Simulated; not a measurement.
# B2Y2Au2, PBE: a self-consistent calculation at fixed positions

Program: an electronic-structure code (development build), plane waves with its own PAW datasets. The cell is a known structure type with other elements put in, at an estimated volume. It was generated, and needn't be a real material.

## Input

Lengths are in Å, energies in eV and positions fractional. Keys for the starting density, mixing and convergence are left out.

```yaml
crystal:
  lattice:
    - [4.102764, 0.0, 0.0]
    - [-2.051382, 3.553101, 0.0]
    - [0.0, 0.0, 7.220023]
  atoms:
    - { symbol: B, position: [0.3333, 0.6667, 0.775] }
    - { symbol: B, position: [0.6666, 0.3333, 0.275] }
    - { symbol: "Y", position: [0.0, 0.0, 0.0] }
    - { symbol: "Y", position: [0.0, 0.0, 0.5] }
    - { symbol: Au, position: [0.3333, 0.6667, 0.234] }
    - { symbol: Au, position: [0.6666, 0.3333, 0.734] }
kpoints:
  mp_grid: { grid: [5, 5, 3], shift: [0.0, 0.0, 0.5] }
magnetization:
  spin_polarized: false
scf:
  occupations: { method: fermi_dirac, width: 0.081 }
  lower_state_search: "off"
hamiltonian:
  pseudopotentials: { kind: paw }
  xc: pbe
basis:
  ecutwfc: 420
```

## Result

- Free energy: -34309.4916 eV per cell, -5718.2486 eV per atom (its zero depends on the PAW datasets)
- Energy extrapolated to zero smearing: -34309.4449 eV per cell
- Valence electrons: 66
- k-points at the start of the run: 24
- Spin: not polarised

Electrons near each atom are the smooth valence density's integral over a sphere (radii in Å: B 1.15, Y 1.40, Au 1.40). The spheres may overlap, only waves up to 11 Å⁻¹ are summed, and the values aren't ionic charges.

| Atom | Electrons |
|---|---|
| B 1 | 2.50 |
| B 2 | 2.50 |
| Y 3 | 8.90 |
| Y 4 | 8.90 |
| Au 5 | 18.07 |
| Au 6 | 18.07 |

Long-wave Fourier components of the smooth valence density, as its integral over the cell times exp(-iG·r), in electrons:

| h k l | d, Å | Re | Im |
|---|---|---|---|
| 0 0 2 | 3.610 | -17.0 | -4.27 |
| 0 1 0 | 3.553 | -2.56 | 0.00 |
| 1 0 0 | 3.553 | -2.57 | 0.00 |
| 1 -1 0 | 3.553 | -2.57 | 0.00 |
| 0 1 1 | 3.188 | 18.6 | 2.59 |
| 0 1 -1 | 3.188 | -18.6 | 2.59 |
| 1 0 1 | 3.188 | -18.6 | -2.60 |
| 1 0 -1 | 3.188 | 18.6 | -2.58 |
| 1 -1 1 | 3.188 | 18.6 | 2.60 |
| 1 -1 -1 | 3.188 | -18.6 | 2.58 |
| 0 1 2 | 2.532 | 18.9 | 1.64 |
| 0 1 -2 | 2.532 | 18.9 | -1.64 |
| 1 0 2 | 2.532 | 18.9 | 1.65 |
| 1 0 -2 | 2.532 | 18.9 | -1.64 |

This state isn't known to be the ground state.
